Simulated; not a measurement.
# Ba2Ni2F8, LDA: a self-consistent calculation at fixed positions

Program: an electronic-structure code (development build), plane waves with its own PAW datasets. The cell is strained, with displaced atoms. It was generated, and needn't be a real material.

## Input

Lengths are in Å, energies in eV and positions fractional. Keys for the starting density, mixing and convergence are left out.

```yaml
crystal:
  lattice:
    - [4.202827, 0.001005, -0.000353]
    - [2.099663, -7.31496, -0.001046]
    - [0.000492, -0.000697, -5.86924]
  atoms:
    - { symbol: Ba, position: [0.197881, 0.683289, 0.252165] }
    - { symbol: Ba, position: [0.841895, 0.285582, 0.725003] }
    - { symbol: Ni, position: [0.429853, 0.171925, 0.268463] }
    - { symbol: Ni, position: [0.567289, 0.841621, 0.809993] }
    - { symbol: F, position: [0.255589, 0.393502, 0.485481] }
    - { symbol: F, position: [0.677838, 0.600769, 0.964477] }
    - { symbol: F, position: [0.324617, 0.365744, 0.008884] }
    - { symbol: F, position: [0.651348, 0.662915, 0.541916] }
    - { symbol: F, position: [0.481858, 0.967108, 0.115222] }
    - { symbol: F, position: [0.528018, 0.06375, 0.549977] }
    - { symbol: F, position: [0.883928, 0.16685, 0.271084] }
    - { symbol: F, position: [0.143735, 0.818532, 0.757704] }
kpoints:
  mp_grid: { grid: [5, 3, 3], shift: [0.5, 0.0, 0.5] }
magnetization:
  spin_polarized: false
scf:
  occupations: { method: fermi_dirac }
  lower_state_search: "off"
hamiltonian:
  pseudopotentials: { kind: paw }
  xc: lda
basis:
  ecutwfc: 420
```

## Result

- Free energy: -29464.2003 eV per cell, -2455.3500 eV per atom (its zero depends on the PAW datasets)
- Energy extrapolated to zero smearing: -29464.0877 eV per cell
- Valence electrons: 112
- k-points at the start of the run: 23
- Spin: not polarised

Electrons near each atom are the smooth valence density's integral over a sphere (radii in Å: Ba 1.40, Ni 1.38, F 0.96). The spheres may overlap, only waves up to 11 Å⁻¹ are summed, and the values aren't ionic charges.

| Atom | Electrons |
|---|---|
| Ba 1 | 7.34 |
| Ba 2 | 7.32 |
| Ni 3 | 18.33 |
| Ni 4 | 17.67 |
| F 5 | 6.69 |
| F 6 | 6.68 |
| F 7 | 6.66 |
| F 8 | 6.66 |
| F 9 | 6.73 |
| F 10 | 6.69 |
| F 11 | 6.66 |
| F 12 | 6.65 |

Long-wave Fourier components of the smooth valence density, as its integral over the cell times exp(-iG·r), in electrons:

| h k l | d, Å | Re | Im |
|---|---|---|---|
| 0 1 0 | 7.316 | 12.3 | -1.62 |
| 0 0 1 | 5.869 | 1.08 | -1.14 |
| 0 1 1 | 4.579 | -26.9 | 6.74 |
| 0 1 -1 | 4.577 | 27.3 | 11.6 |
| 1 0 0 | 4.040 | -35.8 | -2.28 |
| 1 1 0 | 4.039 | -25.8 | 0.51 |
| 0 2 0 | 3.658 | -19.0 | -2.05 |
| 1 0 1 | 3.328 | -18.7 | 2.90 |
| 1 0 -1 | 3.328 | 9.63 | -0.35 |
| 1 1 1 | 3.328 | 18.1 | -5.16 |
| 1 1 -1 | 3.327 | -20.1 | -8.97 |
| 1 -1 0 | 3.184 | -5.23 | 4.88 |
| 1 2 0 | 3.183 | 9.97 | 2.42 |
| 0 2 1 | 3.105 | -28.3 | 9.97 |

This state isn't known to be the ground state.
